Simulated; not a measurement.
# Cu4La4Pb2, r2SCAN: a self-consistent calculation at fixed positions

Program: an electronic-structure code (development build), plane waves with its own PAW datasets. The cell is a known structure type with other elements put in, then strained and with its atoms displaced. It was generated, and needn't be a real material.

## Input

Lengths are in Å, energies in eV and positions fractional. Keys for the starting density, mixing and convergence are left out.

```yaml
crystal:
  lattice:
    - [7.956927, -0.287237, -0.040534]
    - [-0.287237, 8.151126, 0.047265]
    - [-0.019509, 0.022749, 3.839289]
  atoms:
    - { symbol: Cu, position: [0.407237, 0.89184, 0.025823] }
    - { symbol: Cu, position: [0.109733, 0.373297, 0.034515] }
    - { symbol: Cu, position: [0.632238, 0.121318, 0.007503] }
    - { symbol: Cu, position: [0.898404, 0.590658, 0.012812] }
    - { symbol: La, position: [0.16708, 0.676862, 0.484743] }
    - { symbol: La, position: [0.297597, 0.188111, 0.593212] }
    - { symbol: La, position: [0.825818, 0.366766, 0.488693] }
    - { symbol: La, position: [0.679138, 0.821682, 0.502543] }
    - { symbol: Pb, position: [0.994352, 0.997971, 0.007697] }
    - { symbol: Pb, position: [0.476207, 0.514264, 0.990861] }
kpoints:
  mp_grid: { grid: [3, 3, 5], shift: [0.0, 0.0, 0.5] }
magnetization:
  spin_polarized: false
scf:
  occupations: { method: gaussian, width: 0.2621 }
  lower_state_search: "off"
hamiltonian:
  pseudopotentials: { kind: paw }
  xc: r2scan
basis:
  ecutwfc: 500
```

## Result

- Free energy: -75428.3000 eV per cell, -7542.8300 eV per atom (its zero depends on the PAW datasets)
- Energy extrapolated to zero smearing: -75428.1842 eV per cell
- Valence electrons: 148
- k-points at the start of the run: 23
- Spin: not polarised

Electrons near each atom are the smooth valence density's integral over a sphere (radii in Å: Cu 1.40, La 1.40, Pb 1.40). The spheres may overlap, only waves up to 11 Å⁻¹ are summed, and the values aren't ionic charges.

| Atom | Electrons |
|---|---|
| Cu 1 | 18.50 |
| Cu 2 | 18.64 |
| Cu 3 | 18.42 |
| Cu 4 | 18.73 |
| La 5 | 8.24 |
| La 6 | 8.22 |
| La 7 | 8.32 |
| La 8 | 8.21 |
| Pb 9 | 12.11 |
| Pb 10 | 12.10 |

Long-wave Fourier components of the smooth valence density, as its integral over the cell times exp(-iG·r), in electrons:

| h k l | d, Å | Re | Im |
|---|---|---|---|
| 0 1 0 | 8.135 | -3.49 | -1.85 |
| 1 0 0 | 7.942 | 3.48 | 0.96 |
| 1 -1 0 | 5.896 | -24.5 | 5.65 |
| 1 1 0 | 5.491 | -25.4 | -2.50 |
| 0 2 0 | 4.067 | 17.8 | 1.38 |
| 2 0 0 | 3.971 | 16.6 | 0.33 |
| 0 0 1 | 3.839 | 60.7 | -5.75 |
| 1 -2 0 | 3.730 | -19.9 | 5.04 |
| 2 -1 0 | 3.673 | 24.1 | -12.6 |
| 1 2 0 | 3.520 | 25.8 | 4.50 |
| 0 1 1 | 3.487 | 3.38 | -2.59 |
| 2 1 0 | 3.472 | -27.6 | 1.56 |
| 1 0 -1 | 3.469 | -0.81 | 4.14 |
| 0 1 -1 | 3.457 | -0.62 | -5.62 |

This state isn't known to be the ground state.
